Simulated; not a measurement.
# YTaBa2O6, revPBE with spin-orbit coupling: a self-consistent calculation at fixed positions

Program: an electronic-structure code (development build), plane waves with its own PAW datasets. The cell matches entry 7117503 of the Crystallography Open Database, at 0.978 times its volume per atom.

## Input

Lengths are in Å, energies in eV and positions fractional. Keys for the starting density, mixing and convergence are left out.

```yaml
crystal:
  lattice:
    - [0.0, 4.183161, 4.183161]
    - [4.183161, 0.0, 4.183161]
    - [4.183161, 4.183161, 0.0]
  atoms:
    - { symbol: "Y", position: [0.0, 0.0, 0.0] }
    - { symbol: Ta, position: [0.5, 0.5, 0.5] }
    - { symbol: Ba, position: [0.25, 0.25, 0.25] }
    - { symbol: Ba, position: [0.75, 0.75, 0.75] }
    - { symbol: O, position: [0.74, 0.26, 0.26] }
    - { symbol: O, position: [0.26, 0.74, 0.26] }
    - { symbol: O, position: [0.26, 0.74, 0.74] }
    - { symbol: O, position: [0.74, 0.26, 0.74] }
    - { symbol: O, position: [0.26, 0.26, 0.74] }
    - { symbol: O, position: [0.74, 0.74, 0.26] }
kpoints:
  mp_grid: { grid: [4, 4, 4], shift: [0.0, 0.0, 0.0] }
magnetization:
  noncollinear: true
  spin_orbit: true
scf:
  occupations: { method: fermi_dirac }
hamiltonian:
  pseudopotentials: { kind: paw_fr }
  xc: revpbe
basis:
  ecutwfc: 420
```

## Result

- Free energy: -29168.6744 eV per cell, -2916.8674 eV per atom (its zero depends on the PAW datasets)
- Energy extrapolated to zero smearing: -29168.6744 eV per cell
- Valence electrons: 80
- k-points at the start of the run: 8
- Spin: spinor wavefunctions, with every site's spin moment under 0.01 μB

Electrons near each atom are the smooth valence density's integral over a sphere (radii in Å: Y 1.40, Ta 1.40, Ba 1.40, O 0.95). The spheres may overlap, only waves up to 11 Å⁻¹ are summed, and the values aren't ionic charges.

| Atom | Electrons |
|---|---|
| Y 1 | 9.38 |
| Ta 2 | 11.81 |
| Ba 3 | 7.39 |
| Ba 4 | 7.39 |
| O 5 | 5.75 |
| O 6 | 5.75 |
| O 7 | 5.75 |
| O 8 | 5.75 |
| O 9 | 5.75 |
| O 10 | 5.75 |

Long-wave Fourier components of the smooth valence density, as its integral over the cell times exp(-iG·r), in electrons:

| h k l | d, Å | Re | Im |
|---|---|---|---|
| 0 0 1 | 4.830 | -3.65 | 0.00 |
| 0 1 0 | 4.830 | -3.65 | 0.00 |
| 1 0 0 | 4.830 | -3.65 | 0.00 |
| 1 1 1 | 4.830 | -3.65 | 0.00 |
| 0 1 1 | 4.183 | 15.5 | 0.00 |
| 1 0 1 | 4.183 | 15.5 | 0.00 |
| 1 1 0 | 4.183 | 15.5 | 0.00 |
| 0 1 -1 | 2.958 | 9.34 | 0.00 |
| 1 0 -1 | 2.958 | 9.34 | 0.00 |
| 1 1 2 | 2.958 | 9.34 | 0.00 |
| 1 2 1 | 2.958 | 9.34 | 0.00 |
| 1 -1 0 | 2.958 | 9.34 | 0.00 |
| 2 1 1 | 2.958 | 9.34 | 0.00 |
| 0 1 2 | 2.522 | -0.37 | 0.00 |

This state isn't known to be the ground state.
